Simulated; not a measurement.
# Bi2Ag2Cs4, r2SCAN: a self-consistent calculation at fixed positions

Program: an electronic-structure code (development build), plane waves with its own PAW datasets. The cell is a known structure type with other elements put in, at an estimated volume, with no exact symmetry. It was generated, and needn't be a real material.

## Input

Lengths are in Å, energies in eV and positions fractional. Keys for the starting density, mixing and convergence are left out.

```yaml
crystal:
  lattice:
    - [5.75970872, 4.68460529, 0.07855857]
    - [5.61200094, -4.49847304, 0.05773309]
    - [-0.0816977, -0.01573079, -6.55264579]
  atoms:
    - { symbol: Bi, position: [0.243286, 0.752564, 0.738664] }
    - { symbol: Bi, position: [0.766367, 0.218151, 0.252841] }
    - { symbol: Ag, position: [0.502921, 0.484157, 0.983999] }
    - { symbol: Ag, position: [0.510384, 0.491451, 0.511893] }
    - { symbol: Cs, position: [0.693004, 0.977869, 0.747048] }
    - { symbol: Cs, position: [0.312582, 0.00219, 0.240202] }
    - { symbol: Cs, position: [0.980159, 0.668465, 0.257365] }
    - { symbol: Cs, position: [0.009819, 0.33141, 0.765385] }
kpoints:
  mp_grid: { grid: [3, 3, 3], shift: [0.5, 0.0, 0.0] }
magnetization:
  spin_polarized: false
scf:
  occupations: { method: fermi_dirac }
  lower_state_search: "off"
hamiltonian:
  pseudopotentials: { kind: paw }
  xc: r2scan
basis:
  ecutwfc: 500
```

## Result

- Free energy: -62776.7430 eV per cell, -7847.0929 eV per atom (its zero depends on the PAW datasets)
- Energy extrapolated to zero smearing: -62776.7425 eV per cell
- Valence electrons: 104
- k-points at the start of the run: 14
- Spin: not polarised

Electrons near each atom are the smooth valence density's integral over a sphere (radii in Å: Bi 1.40, Ag 1.40, Cs 1.40). The spheres may overlap, only waves up to 11 Å⁻¹ are summed, and the values aren't ionic charges.

| Atom | Electrons |
|---|---|
| Bi 1 | 12.94 |
| Bi 2 | 12.92 |
| Ag 3 | 17.95 |
| Ag 4 | 17.96 |
| Cs 5 | 6.69 |
| Cs 6 | 6.69 |
| Cs 7 | 6.69 |
| Cs 8 | 6.69 |

Long-wave Fourier components of the smooth valence density, as its integral over the cell times exp(-iG·r), in electrons:

| h k l | d, Å | Re | Im |
|---|---|---|---|
| 1 0 0 | 7.257 | -24.3 | 1.96 |
| 0 1 0 | 7.031 | -25.0 | -1.56 |
| 0 0 1 | 6.551 | -0.57 | 2.97 |
| 1 1 0 | 5.682 | 45.9 | 2.23 |
| 1 0 -1 | 4.909 | -13.6 | 2.73 |
| 0 1 -1 | 4.822 | 14.1 | 2.90 |
| 1 0 1 | 4.818 | 13.8 | -3.94 |
| 0 1 1 | 4.765 | -13.7 | -6.99 |
| 1 -1 0 | 4.590 | 1.57 | -0.88 |
| 1 1 -1 | 4.345 | -1.11 | -2.17 |
| 1 1 1 | 4.242 | -1.36 | 2.98 |
| 1 -1 -1 | 3.766 | 12.9 | -2.29 |
| 1 -1 1 | 3.752 | -11.5 | 2.77 |
| 2 0 0 | 3.628 | 11.6 | -0.53 |

This state isn't known to be the ground state.
